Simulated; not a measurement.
# BiNH3I, ωPBEh: a self-consistent calculation at fixed positions

Program: an electronic-structure code (development build), plane waves with its own PAW datasets. The system is an isolated atom, molecule or cluster in a periodic box.

## Input

Lengths are in Å, energies in eV and positions fractional. Keys for the starting density, mixing and convergence are left out.

```yaml
crystal:
  lattice:
    - [10.879435, 0.0, 0.0]
    - [0.0, 12.382079, 0.0]
    - [0.0, 0.0, 9.341395]
  atoms:
    - { symbol: Bi, position: [0.472894619, 0.502664964, 0.489180229] }
    - { symbol: "N", position: [0.563452854, 0.347889022, 0.51326106] }
    - { symbol: H, position: [0.574331898, 0.328425507, 0.40278162] }
    - { symbol: H, position: [0.65416014, 0.375137135, 0.552151149] }
    - { symbol: H, position: [0.521619143, 0.303869986, 0.59721838] }
    - { symbol: I, position: [0.34583986, 0.696130014, 0.444724218] }
kpoints:
  mp_grid: { grid: [1, 1, 1], shift: [0, 0, 0] }
magnetization:
  spin_polarized: false
scf:
  occupations: { method: gaussian, width: 0.1718 }
hamiltonian:
  pseudopotentials: { kind: paw }
  xc: wpbeh
basis:
  ecutwfc: 420
```

## Result

- Free energy: -20331.0297 eV per cell, -3388.5050 eV per atom (its zero depends on the PAW datasets)
- Valence electrons: 40
- k-points at the start of the run: 1
- Spin: not polarised

Electrons near each atom are the smooth valence density's integral over a sphere (radii in Å: Bi 1.40, N 1.02, H 0.66, I 1.40). The spheres may overlap, only waves up to 11 Å⁻¹ are summed, and the values aren't ionic charges.

| Atom | Electrons |
|---|---|
| Bi 1 | 12.84 |
| N 2 | 5.40 |
| H 3 | 0.85 |
| H 4 | 0.81 |
| H 5 | 0.86 |
| I 6 | 15.09 |

Long-wave Fourier components of the smooth valence density, as its integral over the cell times exp(-iG·r), in electrons:

| h k l | d, Å | Re | Im |
|---|---|---|---|
| 0 1 0 | 12.382 | -24.0 | 9.83 |
| 1 0 0 | 10.879 | -29.8 | -12.9 |
| 0 0 1 | 9.341 | -36.0 | -5.79 |
| 1 1 0 | 8.173 | 34.6 | 1.52 |
| 1 -1 0 | 8.173 | 5.06 | 8.31 |
| 0 1 1 | 7.457 | 27.4 | -6.10 |
| 0 1 -1 | 7.457 | 16.3 | -10.7 |
| 1 0 1 | 7.087 | 22.5 | 14.6 |
| 1 0 -1 | 7.087 | 31.7 | 7.99 |
| 0 2 0 | 6.191 | -1.52 | -3.57 |
| 1 1 1 | 6.151 | -32.9 | -6.86 |
| 1 1 -1 | 6.151 | -29.7 | 3.77 |
| 1 -1 1 | 6.151 | -0.25 | -4.93 |
| 1 -1 -1 | 6.151 | -9.81 | -9.40 |

A later search on this cell and these settings reached a state 37 meV per atom lower, so the state above isn't the ground state.
